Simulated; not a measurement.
# U, PBE: a self-consistent calculation at fixed positions

Program: an electronic-structure code (development build), plane waves with its own PAW datasets. The cell matches entry 1539736 of the Crystallography Open Database, at 1.011 times its volume per atom.

## Input

Lengths are in Å, energies in eV and positions fractional. Keys for the starting density, mixing and convergence are left out.

```yaml
crystal:
  lattice:
    - [-1.77241, 1.77241, 1.77241]
    - [1.77241, -1.77241, 1.77241]
    - [1.77241, 1.77241, -1.77241]
  atoms:
    - { symbol: U, position: [0.0, 0.0, 0.0] }
kpoints:
  mp_grid: { grid: [7, 7, 7], shift: [0.5, 0.5, 0.5] }
magnetization:
  spin_polarized: false
scf:
  occupations: { method: fermi_dirac }
  lower_state_search: "off"
hamiltonian:
  pseudopotentials: { kind: paw }
  xc: pbe
basis:
  ecutwfc: 420
```

## Result

- Free energy: -14090.2388 eV per cell, -14090.2388 eV per atom (its zero depends on the PAW datasets)
- Energy extrapolated to zero smearing: -14090.1619 eV per cell
- Valence electrons: 14
- k-points at the start of the run: 20
- Spin: not polarised

Electrons near each atom are the smooth valence density's integral over a sphere (radii in Å: U 1.40). The spheres may overlap, only waves up to 11 Å⁻¹ are summed, and the values aren't ionic charges.

| Atom | Electrons |
|---|---|
| U 1 | 11.32 |

Long-wave Fourier components of the smooth valence density, as the integral over the cell of the density times exp(-iG·r), in electrons:

| h k l | d, Å | Re | Im |
|---|---|---|---|
| 1 0 -1 | 2.507 | 3.74 | 0.00 |
| 1 -1 0 | 2.507 | 3.74 | 0.00 |
| 0 0 1 | 2.507 | 3.74 | 0.00 |
| 0 1 0 | 2.507 | 3.74 | 0.00 |
| 0 1 -1 | 2.507 | 3.74 | 0.00 |
| 1 0 0 | 2.507 | 3.74 | 0.00 |
| 1 1 -1 | 1.772 | 1.10 | 0.00 |
| 1 -1 1 | 1.772 | 1.10 | 0.00 |
| 1 -1 -1 | 1.772 | 1.10 | 0.00 |
| 2 -1 -1 | 1.447 | 0.13 | 0.00 |
| 0 1 1 | 1.447 | 0.13 | 0.00 |
| 0 1 -2 | 1.447 | 0.13 | 0.00 |
| 0 2 -1 | 1.447 | 0.13 | 0.00 |
| 1 0 1 | 1.447 | 0.13 | 0.00 |

This state isn't known to be the ground state.
